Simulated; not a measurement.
# Sn3Ag3Ge3, r2SCANh: a self-consistent calculation at fixed positions

Program: an electronic-structure code (development build), plane waves with its own PAW datasets. The cell is a known structure type with other elements put in, at an estimated volume. It was generated, and needn't be a real material.

## Input

Lengths are in Å, energies in eV and positions fractional. Keys for the starting density, mixing and convergence are left out.

```yaml
crystal:
  lattice:
    - [7.101073, 0.0, 0.0]
    - [-3.550537, 6.149712, 0.0]
    - [0.0, 0.0, 4.196089]
  atoms:
    - { symbol: Sn, position: [0.41674, 0.0, 0.0] }
    - { symbol: Sn, position: [0.58326, 0.58326, 0.0] }
    - { symbol: Sn, position: [0.0, 0.41674, 0.0] }
    - { symbol: Ag, position: [0.75131, 0.0, 0.5] }
    - { symbol: Ag, position: [0.24869, 0.24869, 0.5] }
    - { symbol: Ag, position: [0.0, 0.75131, 0.5] }
    - { symbol: Ge, position: [0.6667, 0.3333, 0.5] }
    - { symbol: Ge, position: [0.3333, 0.6667, 0.5] }
    - { symbol: Ge, position: [0.0, 0.0, 0.0] }
kpoints:
  mp_grid: { grid: [2, 2, 3], shift: [0, 0, 0] }
magnetization:
  spin_polarized: false
scf:
  occupations: { method: fermi_dirac, width: 0.0453 }
hamiltonian:
  pseudopotentials: { kind: paw }
  xc: r2scanh
basis:
  ecutwfc: 500
```

## Result

The hybrid ran on the mesh above. Its free energy and density were then corrected to a 3×3×4 mesh, by adding the change that an r2SCAN run showed between the two meshes.

- Free energy: -53831.7438 eV per cell, -5981.3049 eV per atom (its zero depends on the PAW datasets)
- Valence electrons: 141
- k-points at the start of the run: 6
- Spin: not polarised

Electrons near each atom are the smooth valence density's integral over a sphere (radii in Å: Sn 1.40, Ag 1.40, Ge 1.40). The spheres may overlap, only waves up to 11 Å⁻¹ are summed, and the values aren't ionic charges.

| Atom | Electrons |
|---|---|
| Sn 1 | 12.13 |
| Sn 2 | 12.13 |
| Sn 3 | 12.13 |
| Ag 4 | 18.13 |
| Ag 5 | 18.13 |
| Ag 6 | 18.13 |
| Ge 7 | 12.87 |
| Ge 8 | 12.87 |
| Ge 9 | 12.91 |

Long-wave Fourier components of the smooth valence density, as its integral over the cell times exp(-iG·r), in electrons:

| h k l | d, Å | Re | Im |
|---|---|---|---|
| 1 0 0 | 6.150 | 8.58 | 0.00 |
| 0 1 0 | 6.150 | 8.58 | 0.00 |
| 1 -1 0 | 6.150 | 8.57 | 0.00 |
| 0 0 1 | 4.196 | -26.3 | 0.00 |
| 1 1 0 | 3.550 | 6.47 | 10.6 |
| 2 -1 0 | 3.550 | 6.47 | -10.6 |
| 1 -2 0 | 3.550 | 6.47 | 10.6 |
| 0 1 1 | 3.466 | 0.12 | 0.00 |
| 0 1 -1 | 3.466 | 0.12 | 0.00 |
| 1 0 1 | 3.466 | 0.12 | 0.00 |
| 1 0 -1 | 3.466 | 0.12 | 0.00 |
| 1 -1 1 | 3.466 | 0.14 | 0.00 |
| 1 -1 -1 | 3.466 | 0.14 | 0.00 |
| 2 0 0 | 3.075 | 3.75 | 0.00 |

This state isn't known to be the ground state.
